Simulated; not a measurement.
# Fe12P3, a composed functional +U: a self-consistent calculation at fixed positions

Program: an electronic-structure code (development build), plane waves with its own PAW datasets. The cell is a crystal's, with a point defect. It was generated, and needn't be a real material.

## Input

Lengths are in Å, energies in eV and positions fractional. Keys for the starting density, mixing and convergence are left out.

```yaml
crystal:
  lattice:
    - [5.382811, -0.009247, 0.006051]
    - [-0.012286, 7.149438, -0.003849]
    - [0.005375, -0.002573, 4.779856]
  atoms:
    - { symbol: Fe, position: [0.200097, 0.063383, 0.345909] }
    - { symbol: Fe, position: [0.308359, 0.906379, 0.816805] }
    - { symbol: Fe, position: [0.719628, 0.452195, 0.178775] }
    - { symbol: Fe, position: [0.852004, 0.536817, 0.661943] }
    - { symbol: Fe, position: [0.809962, 0.910745, 0.61868] }
    - { symbol: Fe, position: [0.655374, 0.031668, 0.111884] }
    - { symbol: Fe, position: [0.277898, 0.572665, 0.835167] }
    - { symbol: Fe, position: [0.186081, 0.430382, 0.284105] }
    - { symbol: Fe, position: [0.034138, 0.257311, 0.826739] }
    - { symbol: Fe, position: [0.442324, 0.806588, 0.336406] }
    - { symbol: Fe, position: [0.53633, 0.252503, 0.675975] }
    - { symbol: Fe, position: [0.929568, 0.727065, 0.161584] }
    - { symbol: P, position: [0.937959, 0.227219, 0.431738] }
    - { symbol: P, position: [0.627599, 0.73826, 0.92373] }
    - { symbol: P, position: [0.373084, 0.2777, 0.068481] }
kpoints:
  mp_grid: { grid: [4, 3, 4], shift: [0.0, 0.0, 0.0] }
magnetization:
  spin_polarized: false
scf:
  occupations: { method: gaussian, width: 0.0604 }
  lower_state_search: "off"
hamiltonian:
  pseudopotentials: { kind: paw }
  xc: { exchange: { slater: 0.85, pbe: 0.15 }, correlation: vwn5 }
  hubbard:
    projectors: all-electron-ortho-atomic
    sites: [{ species: Fe, l: d, u_eff: 4.21 }]
basis:
  ecutwfc: 420
```

## Result

- Free energy: -55343.7388 eV per cell, -3689.5826 eV per atom (its zero depends on the PAW datasets)
- Energy extrapolated to zero smearing: -55343.7267 eV per cell
- Valence electrons: 207
- k-points at the start of the run: 26
- Spin: not polarised

Electrons near each atom are the smooth valence density's integral over a sphere (radii in Å: Fe 1.40, P 1.39). The spheres may overlap, only waves up to 11 Å⁻¹ are summed, and the values aren't ionic charges.

| Atom | Electrons |
|---|---|
| Fe 1 | 16.59 |
| Fe 2 | 15.90 |
| Fe 3 | 16.10 |
| Fe 4 | 15.95 |
| Fe 5 | 15.88 |
| Fe 6 | 16.09 |
| Fe 7 | 15.94 |
| Fe 8 | 16.77 |
| Fe 9 | 16.38 |
| Fe 10 | 15.95 |
| Fe 11 | 15.86 |
| Fe 12 | 16.11 |
| P 13 | 6.32 |
| P 14 | 5.99 |
| P 15 | 6.55 |

Eigenvalues of the Hubbard occupation matrices (for one spin):

- Fe 1 3d: 0.52 0.66 0.74 0.83 0.86
- Fe 2 3d: 0.43 0.48 0.85 0.86 0.88
- Fe 3 3d: 0.47 0.57 0.78 0.84 0.87
- Fe 4 3d: 0.35 0.54 0.82 0.86 0.92
- Fe 5 3d: 0.29 0.71 0.76 0.84 0.92
- Fe 6 3d: 0.38 0.58 0.84 0.85 0.88
- Fe 7 3d: 0.39 0.60 0.72 0.88 0.91
- Fe 8 3d: 0.51 0.65 0.79 0.81 0.87
- Fe 9 3d: 0.39 0.68 0.80 0.80 0.91
- Fe 10 3d: 0.35 0.46 0.84 0.89 0.93
- Fe 11 3d: 0.24 0.68 0.79 0.86 0.93
- Fe 12 3d: 0.38 0.52 0.83 0.89 0.90

Long-wave Fourier components of the smooth valence density, as its integral over the cell times exp(-iG·r), in electrons:

| h k l | d, Å | Re | Im |
|---|---|---|---|
| 0 1 0 | 7.149 | -0.57 | 1.59 |
| 1 0 0 | 5.383 | 3.42 | -0.98 |
| 0 0 1 | 4.780 | 4.36 | -0.89 |
| 1 -1 0 | 4.307 | -12.3 | 0.70 |
| 1 1 0 | 4.293 | -21.8 | -6.23 |
| 0 1 -1 | 3.976 | -15.1 | 4.34 |
| 0 1 1 | 3.972 | 0.04 | 0.53 |
| 1 0 1 | 3.578 | -0.92 | 0.89 |
| 0 2 0 | 3.575 | 14.4 | 16.3 |
| 1 0 -1 | 3.570 | -2.75 | -2.22 |
| 1 -1 1 | 3.204 | -12.9 | -0.25 |
| 1 -1 -1 | 3.196 | -8.14 | 11.8 |
| 1 1 1 | 3.196 | -1.76 | 18.6 |
| 1 1 -1 | 3.192 | 7.68 | -4.34 |

A later search on this cell and these settings reached a lower state, so the state above isn't the ground state.
